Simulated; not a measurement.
# NbSi2Al2, PBE: a self-consistent calculation at fixed positions

Program: an electronic-structure code (development build), plane waves with its own PAW datasets. The cell is a known structure type with other elements put in, then strained and with its atoms displaced. It was generated, and needn't be a real material.

## Input

Lengths are in Å, energies in eV and positions fractional. Keys for the starting density, mixing and convergence are left out.

```yaml
crystal:
  lattice:
    - [1.898498, 3.42154, 0.010739]
    - [-1.958302, 3.456068, 0.002969]
    - [0.013497, 0.013748, 6.769928]
  atoms:
    - { symbol: Nb, position: [0.929967, 0.070624, 0.001413] }
    - { symbol: Si, position: [0.291549, 0.374784, 0.220412] }
    - { symbol: Si, position: [0.658682, 0.656399, 0.719125] }
    - { symbol: Al, position: [0.332405, 0.313726, 0.633362] }
    - { symbol: Al, position: [0.654627, 0.685903, 0.349281] }
kpoints:
  mp_grid: { grid: [5, 5, 3], shift: [0.5, 0.5, 0.5] }
magnetization:
  spin_polarized: false
scf:
  occupations: { method: fermi_dirac }
  lower_state_search: "off"
hamiltonian:
  pseudopotentials: { kind: paw }
  xc: pbe
basis:
  ecutwfc: 420
```

## Result

- Free energy: -6897.7672 eV per cell, -1379.5534 eV per atom (its zero depends on the PAW datasets)
- Energy extrapolated to zero smearing: -6897.7057 eV per cell
- Valence electrons: 27
- k-points at the start of the run: 38
- Spin: not polarised

Electrons near each atom are the smooth valence density's integral over a sphere (radii in Å: Nb 1.40, Si 1.40, Al 1.40). The spheres may overlap, only waves up to 11 Å⁻¹ are summed, and the values aren't ionic charges.

| Atom | Electrons |
|---|---|
| Nb 1 | 11.14 |
| Si 2 | 3.68 |
| Si 3 | 3.70 |
| Al 4 | 2.42 |
| Al 5 | 2.33 |

Long-wave Fourier components of the smooth valence density, as its integral over the cell times exp(-iG·r), in electrons:

| h k l | d, Å | Re | Im |
|---|---|---|---|
| 0 0 1 | 6.770 | 8.47 | -0.26 |
| 1 1 0 | 3.438 | 5.37 | -0.15 |
| 0 1 0 | 3.389 | 4.35 | -3.15 |
| 0 0 2 | 3.385 | 4.46 | -1.41 |
| 1 0 0 | 3.338 | 4.86 | 3.02 |
| 1 1 1 | 3.071 | 8.68 | 0.38 |
| 1 1 -1 | 3.061 | 5.91 | 0.33 |
| 0 1 -1 | 3.033 | 7.40 | -3.38 |
| 0 1 1 | 3.029 | 5.37 | -3.16 |
| 1 0 1 | 3.001 | 5.20 | 2.20 |
| 1 0 -1 | 2.988 | 7.67 | 2.92 |
| 1 1 2 | 2.417 | 5.48 | 0.07 |
| 1 1 -2 | 2.407 | 5.39 | -0.08 |
| 0 1 -2 | 2.397 | 5.08 | -2.26 |

This state isn't known to be the ground state.
